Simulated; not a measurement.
# Nb2Ru2, a composed functional: a self-consistent calculation at fixed positions

Program: an electronic-structure code (development build), plane waves with its own PAW datasets. The cell is a known structure type with other elements put in, at an estimated volume. It was generated, and needn't be a real material.

## Input

Lengths are in Å, energies in eV and positions fractional. Keys for the starting density, mixing and convergence are left out.

```yaml
crystal:
  lattice:
    - [4.062, 0.0, 0.0]
    - [0.0, 4.062, 0.0]
    - [0.0, 0.0, 3.892539]
  atoms:
    - { symbol: Nb, position: [0.0, 0.5, 0.5] }
    - { symbol: Nb, position: [0.5, 0.0, 0.5] }
    - { symbol: Ru, position: [0.5, 0.5, 0.0] }
    - { symbol: Ru, position: [0.0, 0.0, 0.0] }
kpoints:
  mp_grid: { grid: [3, 3, 3], shift: [0, 0, 0] }
magnetization:
  spin_polarized: false
scf:
  occupations: { method: fermi_dirac }
hamiltonian:
  pseudopotentials: { kind: paw }
  xc: { exchange: pbe, correlation: pbe, exx: { coeff: 0.137 } }
basis:
  ecutwfc: 420
```

## Result

The hybrid ran on the mesh above. Its free energy and density were then corrected to a 5×5×5 mesh, by adding the change that a PBE run showed between the two meshes.

- Free energy: -20865.3121 eV per cell, -5216.3280 eV per atom (its zero depends on the PAW datasets)
- Valence electrons: 58
- k-points at the start of the run: 6
- Spin: not polarised

Electrons near each atom are the smooth valence density's integral over a sphere (radii in Å: Nb 1.40, Ru 1.40). The spheres may overlap, only waves up to 11 Å⁻¹ are summed, and the values aren't ionic charges.

| Atom | Electrons |
|---|---|
| Nb 1 | 11.45 |
| Nb 2 | 11.45 |
| Ru 3 | 15.29 |
| Ru 4 | 15.29 |

Long-wave Fourier components of the smooth valence density, as its integral over the cell times exp(-iG·r), in electrons:

| h k l | d, Å | Re | Im |
|---|---|---|---|
| 0 0 1 | 3.893 | 6.27 | 0.00 |
| 1 1 0 | 2.872 | 5.72 | 0.00 |
| 1 -1 0 | 2.872 | 5.72 | 0.00 |
| 1 1 1 | 2.311 | 23.7 | 0.00 |
| 1 1 -1 | 2.311 | 23.7 | 0.00 |
| 1 -1 1 | 2.311 | 23.7 | 0.00 |
| 1 -1 -1 | 2.311 | 23.7 | 0.00 |
| 0 2 0 | 2.031 | 19.3 | 0.00 |
| 2 0 0 | 2.031 | 19.3 | 0.00 |
| 0 0 2 | 1.946 | 17.8 | 0.00 |
| 0 2 1 | 1.801 | 3.52 | 0.00 |
| 0 2 -1 | 1.801 | 3.52 | 0.00 |
| 2 0 1 | 1.801 | 3.52 | 0.00 |
| 2 0 -1 | 1.801 | 3.52 | 0.00 |

This state isn't known to be the ground state.
